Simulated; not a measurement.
# Na6P2S8, a composed functional: a self-consistent calculation at fixed positions

Program: an electronic-structure code (development build), plane waves with its own PAW datasets. The cell is a slab in vacuum. It was generated, and needn't be a real material.

## Input

Lengths are in Å, energies in eV and positions fractional. Keys for the starting density, mixing and convergence are left out.

```yaml
crystal:
  lattice:
    - [6.809023, 0.0, 0.0]
    - [0.084366, 6.868534, 0.0]
    - [0.0, 0.0, 14.798155]
  atoms:
    - { symbol: Na, position: [0.98931, 0.428591, 0.198179] }
    - { symbol: Na, position: [0.480732, 0.574983, 0.428929] }
    - { symbol: Na, position: [0.492663, 0.07567, 0.417841] }
    - { symbol: Na, position: [0.995027, 0.944419, 0.194348] }
    - { symbol: Na, position: [0.979806, 0.025591, 0.430387] }
    - { symbol: Na, position: [0.497584, 0.525208, 0.192982] }
    - { symbol: P, position: [0.969215, 0.495653, 0.424158] }
    - { symbol: P, position: [0.487679, 0.001327, 0.198465] }
    - { symbol: S, position: [0.677108, 0.161694, 0.11548] }
    - { symbol: S, position: [0.647959, 0.859083, 0.279366] }
    - { symbol: S, position: [0.299138, 0.176812, 0.27178] }
    - { symbol: S, position: [0.336931, 0.824643, 0.111917] }
    - { symbol: S, position: [0.181393, 0.330104, 0.035939] }
    - { symbol: S, position: [0.149373, 0.670272, 0.336615] }
    - { symbol: S, position: [0.79123, 0.359265, 0.353273] }
    - { symbol: S, position: [0.848569, 0.668599, 0.050747] }
kpoints:
  mp_grid: { grid: [3, 3, 1], shift: [0.0, 0.0, 0.0] }
magnetization:
  spin_polarized: false
scf:
  occupations: { method: cold, width: 0.2178 }
  lower_state_search: "off"
hamiltonian:
  pseudopotentials: { kind: paw }
  xc: { exchange: { pbe: 0.29, b88: 0.71 }, correlation: vwn5 }
basis:
  ecutwfc: 420
```

## Result

- Free energy: -17921.3048 eV per cell, -1120.0815 eV per atom (its zero depends on the PAW datasets)
- Energy extrapolated to zero smearing: -17921.2958 eV per cell
- Valence electrons: 112
- k-points at the start of the run: 5
- Spin: not polarised

Electrons near each atom are the smooth valence density's integral over a sphere (radii in Å: Na 1.40, P 1.39, S 1.32). The spheres may overlap, only waves up to 11 Å⁻¹ are summed, and the values aren't ionic charges.

| Atom | Electrons |
|---|---|
| Na 1 | 8.30 |
| Na 2 | 8.21 |
| Na 3 | 8.29 |
| Na 4 | 8.29 |
| Na 5 | 8.15 |
| Na 6 | 8.27 |
| P 7 | 5.07 |
| P 8 | 5.80 |
| S 9 | 5.35 |
| S 10 | 5.74 |
| S 11 | 5.53 |
| S 12 | 5.42 |
| S 13 | 4.87 |
| S 14 | 5.40 |
| S 15 | 5.74 |
| S 16 | 4.90 |

Long-wave Fourier components of the smooth valence density, as its integral over the cell times exp(-iG·r), in electrons:

| h k l | d, Å | Re | Im |
|---|---|---|---|
| 0 0 1 | 14.798 | -5.22 | -75.3 |
| 0 0 2 | 7.399 | -8.91 | 2.65 |
| 0 1 0 | 6.869 | -0.22 | -0.80 |
| 1 0 0 | 6.809 | 0.20 | 0.58 |
| 0 1 1 | 6.230 | -3.17 | 0.38 |
| 0 1 -1 | 6.230 | -3.41 | 2.60 |
| 1 0 1 | 6.185 | 4.85 | -0.66 |
| 1 0 -1 | 6.185 | 3.72 | -2.57 |
| 0 1 2 | 5.034 | 1.23 | -0.14 |
| 0 1 -2 | 5.034 | -3.27 | -2.21 |
| 1 0 2 | 5.010 | -0.23 | -2.26 |
| 1 0 -2 | 5.010 | 0.66 | 3.08 |
| 0 0 3 | 4.933 | -12.8 | -20.3 |
| 1 1 0 | 4.865 | 0.86 | -1.92 |

This state isn't known to be the ground state.
